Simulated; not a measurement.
# Sr2P2O8H4, a composed functional: a self-consistent calculation at fixed positions

Program: an electronic-structure code (development build), plane waves with its own PAW datasets. The cell is a known structure type with other elements put in, then strained and with its atoms displaced. It was generated, and needn't be a real material.

## Input

Lengths are in Å, energies in eV and positions fractional. Keys for the starting density, mixing and convergence are left out.

```yaml
crystal:
  lattice:
    - [-3.710364, 3.747526, 3.331781]
    - [3.629434, -3.846216, 3.350713]
    - [3.631555, 3.767407, -3.436984]
  atoms:
    - { symbol: Sr, position: [0.505534, 0.510964, 0.012647] }
    - { symbol: Sr, position: [0.235246, 0.729456, 0.469266] }
    - { symbol: P, position: [0.002281, 0.990349, 0.997321] }
    - { symbol: P, position: [0.768412, 0.263304, 0.522331] }
    - { symbol: O, position: [0.218765, 0.274694, 0.202678] }
    - { symbol: O, position: [0.70674, 0.967724, 0.936137] }
    - { symbol: O, position: [0.048722, 0.995441, 0.793081] }
    - { symbol: O, position: [0.990973, 0.776143, 0.067361] }
    - { symbol: O, position: [0.503344, 0.236397, 0.53662] }
    - { symbol: O, position: [0.046071, 0.490857, 0.717061] }
    - { symbol: O, position: [0.709287, 0.94684, 0.443811] }
    - { symbol: O, position: [0.75557, 0.320214, 0.314336] }
    - { symbol: H, position: [0.358788, 0.264145, 0.380849] }
    - { symbol: H, position: [0.748346, 0.110352, 0.126322] }
    - { symbol: H, position: [0.880892, 0.985836, 0.609846] }
    - { symbol: H, position: [0.019871, 0.611822, 0.905361] }
kpoints:
  mp_grid: { grid: [4, 4, 4], shift: [0.0, 0.5, 0.5] }
magnetization:
  spin_polarized: false
scf:
  occupations: { method: fermi_dirac, width: 0.1232 }
  lower_state_search: "off"
hamiltonian:
  pseudopotentials: { kind: paw }
  xc: { exchange: { rpbe: 0.69, rpw86: 0.31 }, correlation: lda }
basis:
  ecutwfc: 420
```

## Result

- Free energy: -13456.2753 eV per cell, -841.0172 eV per atom (its zero depends on the PAW datasets)
- Energy extrapolated to zero smearing: -13456.1696 eV per cell
- Valence electrons: 82
- k-points at the start of the run: 32
- Spin: not polarised

Electrons near each atom are the smooth valence density's integral over a sphere (radii in Å: Sr 1.40, P 1.39, O 0.95, H 0.66). The spheres may overlap, only waves up to 11 Å⁻¹ are summed, and the values aren't ionic charges.

| Atom | Electrons |
|---|---|
| Sr 1 | 8.05 |
| Sr 2 | 8.05 |
| P 3 | 10.50 |
| P 4 | 9.76 |
| O 5 | 6.10 |
| O 6 | 5.89 |
| O 7 | 6.17 |
| O 8 | 5.99 |
| O 9 | 5.91 |
| O 10 | 6.08 |
| O 11 | 5.89 |
| O 12 | 6.08 |
| H 13 | 0.76 |
| H 14 | 0.84 |
| H 15 | 0.85 |
| H 16 | 0.69 |

Long-wave Fourier components of the smooth valence density, as its integral over the cell times exp(-iG·r), in electrons:

| h k l | d, Å | Re | Im |
|---|---|---|---|
| 1 -1 0 | 5.277 | 0.75 | 0.52 |
| 0 0 1 | 5.163 | -0.49 | -1.98 |
| 0 1 -1 | 5.065 | 5.47 | 3.93 |
| 1 0 -1 | 4.976 | 5.46 | -6.24 |
| 1 0 0 | 4.920 | 6.64 | 4.74 |
| 0 1 0 | 4.856 | 4.18 | -3.84 |
| 1 -1 1 | 3.756 | 19.7 | -0.23 |
| 1 -1 -1 | 3.629 | 21.5 | 1.54 |
| 1 1 -1 | 3.340 | 1.71 | -0.44 |
| 1 -2 1 | 3.024 | -11.2 | 8.30 |
| 0 1 -2 | 3.007 | 7.72 | 3.00 |
| 2 -1 0 | 2.988 | -7.74 | -7.55 |
| 2 -1 -1 | 2.967 | 9.08 | -10.1 |
| 1 0 -2 | 2.955 | -5.60 | 8.93 |

This state isn't known to be the ground state.
